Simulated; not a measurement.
# SrO, a composed functional: a self-consistent calculation at fixed positions

Program: an electronic-structure code (development build), plane waves with its own PAW datasets. The cell is a known structure type with other elements put in, then strained and with its atoms displaced. It was generated, and needn't be a real material.

## Input

Lengths are in Å, energies in eV and positions fractional. Keys for the starting density, mixing and convergence are left out.

```yaml
crystal:
  lattice:
    - [-0.009837, 2.602682, 2.587777]
    - [2.607926, -0.024886, 2.602826]
    - [2.622628, 2.632432, -0.039588]
  atoms:
    - { symbol: Sr, position: [0.89684, 0.060171, 0.037707] }
    - { symbol: O, position: [0.522152, 0.418978, 0.460072] }
kpoints:
  mp_grid: { grid: [6, 6, 6], shift: [0.5, 0.0, 0.5] }
magnetization:
  spin_polarized: false
scf:
  occupations: { method: methfessel_paxton, width: 0.0372 }
  lower_state_search: "off"
hamiltonian:
  pseudopotentials: { kind: paw }
  xc:
    exchange: { pbe: { weight: 1.0, kappa: 0.574, mu: 0.1151 } }
    correlation: pbesol
basis:
  ecutwfc: 420
```

## Result

- Free energy: -4047.3961 eV per cell, -2023.6980 eV per atom (its zero depends on the PAW datasets)
- Energy extrapolated to zero smearing: -4047.3961 eV per cell
- Valence electrons: 16
- k-points at the start of the run: 108
- Spin: not polarised

Electrons near each atom are the smooth valence density's integral over a sphere (radii in Å: Sr 1.40, O 0.95). The spheres may overlap, only waves up to 11 Å⁻¹ are summed, and the values aren't ionic charges.

| Atom | Electrons |
|---|---|
| Sr 1 | 8.33 |
| O 2 | 5.64 |

Long-wave Fourier components of the smooth valence density, as its integral over the cell times exp(-iG·r), in electrons:

| h k l | d, Å | Re | Im |
|---|---|---|---|
| 0 0 1 | 3.060 | 0.16 | -2.26 |
| 0 1 0 | 3.037 | 0.40 | -4.00 |
| 1 0 0 | 3.014 | -0.78 | 3.48 |
| 1 1 1 | 2.999 | 0.96 | -2.49 |
| 1 0 1 | 2.630 | 7.78 | 2.05 |
| 0 1 1 | 2.620 | 6.22 | 0.66 |
| 1 1 0 | 2.615 | 7.65 | 2.55 |
| 0 1 -1 | 1.874 | 4.50 | 0.41 |
| 1 0 -1 | 1.859 | 3.63 | 0.41 |
| 1 1 2 | 1.858 | 3.50 | 1.68 |
| 1 -1 0 | 1.854 | 3.07 | -0.03 |
| 1 2 1 | 1.842 | 2.80 | 1.77 |
| 2 1 1 | 1.835 | 3.69 | 2.33 |
| 1 0 2 | 1.596 | -0.81 | -0.50 |

This state isn't known to be the ground state.
